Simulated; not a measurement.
# HgCu2I4, a composed functional: a self-consistent calculation at fixed positions

Program: an electronic-structure code (development build), plane waves with its own PAW datasets. The cell is strained, with displaced atoms. It was generated, and needn't be a real material.

## Input

Lengths are in Å, energies in eV and positions fractional. Keys for the starting density, mixing and convergence are left out.

```yaml
crystal:
  lattice:
    - [6.190687, 0.076367, -0.012612]
    - [0.076367, 6.078099, 0.161879]
    - [-0.012726, 0.163343, 6.225593]
  atoms:
    - { symbol: Hg, position: [0.014653, 0.966346, 0.982977] }
    - { symbol: Cu, position: [0.025302, 0.520218, 0.48703] }
    - { symbol: Cu, position: [0.48806, 0.982982, 0.497824] }
    - { symbol: I, position: [0.241638, 0.247447, 0.271799] }
    - { symbol: I, position: [0.240016, 0.711497, 0.723234] }
    - { symbol: I, position: [0.750548, 0.752471, 0.270179] }
    - { symbol: I, position: [0.738526, 0.260722, 0.752511] }
kpoints:
  mp_grid: { grid: [2, 2, 2], shift: [0, 0, 0] }
magnetization:
  spin_polarized: false
scf:
  occupations: { method: fermi_dirac, width: 0.1474 }
hamiltonian:
  pseudopotentials: { kind: paw }
  xc: { preset: r2scan0, exx: 0.279 }
basis:
  ecutwfc: 500
```

## Result

The hybrid ran on the mesh above. Its free energy and density were then corrected to a 3×3×3 mesh, by adding the change that an r2SCAN run showed between the two meshes.

- Free energy: -57197.4885 eV per cell, -8171.0698 eV per atom (its zero depends on the PAW datasets)
- Valence electrons: 126
- k-points at the start of the run: 8
- Spin: not polarised

Electrons near each atom are the smooth valence density's integral over a sphere (radii in Å: Hg 1.40, Cu 1.40, I 1.40). The spheres may overlap, only waves up to 11 Å⁻¹ are summed, and the values aren't ionic charges.

| Atom | Electrons |
|---|---|
| Hg 1 | 18.57 |
| Cu 2 | 18.69 |
| Cu 3 | 18.42 |
| I 4 | 15.18 |
| I 5 | 15.22 |
| I 6 | 15.20 |
| I 7 | 15.10 |

Long-wave Fourier components of the smooth valence density, as the integral over the cell of the density times exp(-iG·r), in electrons:

| h k l | d, Å | Re | Im |
|---|---|---|---|
| 0 0 1 | 6.219 | -23.9 | 0.22 |
| 1 0 0 | 6.189 | 18.0 | -5.66 |
| 0 1 0 | 6.070 | 13.1 | 7.29 |
| 0 1 1 | 4.464 | 16.0 | -4.41 |
| 1 0 -1 | 4.398 | 15.6 | 5.23 |
| 1 1 0 | 4.389 | -17.2 | 6.89 |
| 1 0 1 | 4.376 | 15.1 | 4.68 |
| 1 -1 0 | 4.280 | -17.8 | -2.48 |
| 0 1 -1 | 4.234 | 14.8 | -1.22 |
| 1 1 1 | 3.646 | 42.2 | 48.5 |
| 1 -1 -1 | 3.595 | 42.9 | 37.2 |
| 1 1 -1 | 3.529 | 49.3 | -48.2 |
| 1 -1 1 | 3.461 | 43.4 | -47.2 |
| 0 0 2 | 3.110 | 1.80 | 7.90 |

This state isn't known to be the ground state.
